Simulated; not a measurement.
# Ba8Sb8Li8, a composed functional: a self-consistent calculation at fixed positions

Program: an electronic-structure code (development build), plane waves with its own PAW datasets. The cell is disordered. It was generated, and needn't be a real material.

## Input

Lengths are in Å, energies in eV and positions fractional. Keys for the starting density, mixing and convergence are left out.

```yaml
crystal:
  lattice:
    - [9.741096, -0.454934, 0.726894]
    - [0.195673, 9.024596, 1.297934]
    - [0.630905, -0.339864, 8.708435]
  atoms:
    - { symbol: Ba, position: [0.414032, 0.412698, 0.530433] }
    - { symbol: Ba, position: [0.853133, 0.686362, 0.11576] }
    - { symbol: Ba, position: [0.453426, 0.780371, 0.860496] }
    - { symbol: Ba, position: [0.631968, 0.04117, 0.074046] }
    - { symbol: Ba, position: [0.253117, 0.993953, 0.257548] }
    - { symbol: Ba, position: [0.468256, 0.413526, 0.100012] }
    - { symbol: Ba, position: [0.877941, 0.158954, 0.32946] }
    - { symbol: Ba, position: [0.201277, 0.242445, 0.899159] }
    - { symbol: Sb, position: [0.476842, 0.728014, 0.252408] }
    - { symbol: Sb, position: [0.881422, 0.244741, 0.74727] }
    - { symbol: Sb, position: [0.799326, 0.453928, 0.512547] }
    - { symbol: Sb, position: [0.78667, 0.877991, 0.767055] }
    - { symbol: Sb, position: [0.071019, 0.787626, 0.753424] }
    - { symbol: Sb, position: [0.102392, 0.122427, 0.57583] }
    - { symbol: Sb, position: [0.167555, 0.583138, 0.983955] }
    - { symbol: Sb, position: [0.160996, 0.362769, 0.322492] }
    - { symbol: Li, position: [0.357961, 0.05073, 0.635529] }
    - { symbol: Li, position: [0.936702, 0.785333, 0.491798] }
    - { symbol: Li, position: [0.620252, 0.983546, 0.552384] }
    - { symbol: Li, position: [0.671905, 0.717747, 0.452218] }
    - { symbol: Li, position: [0.749554, 0.572553, 0.797325] }
    - { symbol: Li, position: [0.798924, 0.358813, 0.025031] }
    - { symbol: Li, position: [0.958446, 0.004063, 0.940549] }
    - { symbol: Li, position: [0.603857, 0.291326, 0.783551] }
kpoints:
  mp_grid: { grid: [2, 2, 2], shift: [0.5, 0.0, 0.5] }
magnetization:
  spin_polarized: false
scf:
  occupations: { method: fermi_dirac }
  lower_state_search: "off"
hamiltonian:
  pseudopotentials: { kind: paw }
  xc: { exchange: r2scan, correlation: pbe }
basis:
  ecutwfc: 500
```

## Result

- Free energy: -101348.8601 eV per cell, -4222.8692 eV per atom (its zero depends on the PAW datasets)
- Energy extrapolated to zero smearing: -101348.6527 eV per cell
- Valence electrons: 224
- k-points at the start of the run: 4
- Spin: not polarised

Electrons near each atom are the smooth valence density's integral over a sphere (radii in Å: Ba 1.40, Sb 1.40, Li 1.40). The spheres may overlap, only waves up to 11 Å⁻¹ are summed, and the values aren't ionic charges.

| Atom | Electrons |
|---|---|
| Ba 1 | 7.37 |
| Ba 2 | 7.40 |
| Ba 3 | 7.42 |
| Ba 4 | 7.44 |
| Ba 5 | 7.39 |
| Ba 6 | 7.43 |
| Ba 7 | 7.42 |
| Ba 8 | 7.42 |
| Sb 9 | 13.22 |
| Sb 10 | 13.16 |
| Sb 11 | 13.12 |
| Sb 12 | 13.22 |
| Sb 13 | 13.09 |
| Sb 14 | 13.23 |
| Sb 15 | 13.17 |
| Sb 16 | 13.14 |
| Li 17 | 2.59 |
| Li 18 | 2.52 |
| Li 19 | 2.53 |
| Li 20 | 2.61 |
| Li 21 | 2.65 |
| Li 22 | 2.63 |
| Li 23 | 2.75 |
| Li 24 | 2.63 |

Long-wave Fourier components of the smooth valence density, as the integral over the cell of the density times exp(-iG·r), in electrons:

| h k l | d, Å | Re | Im |
|---|---|---|---|
| 1 0 0 | 9.667 | 24.9 | 0.72 |
| 0 1 0 | 9.065 | -4.07 | -3.31 |
| 0 0 1 | 8.591 | 0.09 | 14.6 |
| 1 0 1 | 6.962 | -28.8 | 20.7 |
| 1 -1 0 | 6.714 | 13.6 | 24.5 |
| 0 1 1 | 6.603 | -4.67 | 40.7 |
| 1 1 0 | 6.516 | 0.81 | -11.8 |
| 1 0 -1 | 5.991 | 6.06 | -34.9 |
| 0 1 -1 | 5.924 | 0.24 | 5.45 |
| 1 1 1 | 5.706 | -15.3 | 46.5 |
| 1 -1 1 | 5.353 | -2.55 | 10.0 |
| 1 -1 -1 | 5.229 | -30.6 | 8.81 |
| 2 0 0 | 4.833 | -9.55 | -0.54 |
| 1 1 -1 | 4.795 | 10.8 | 19.0 |

This state isn't known to be the ground state.
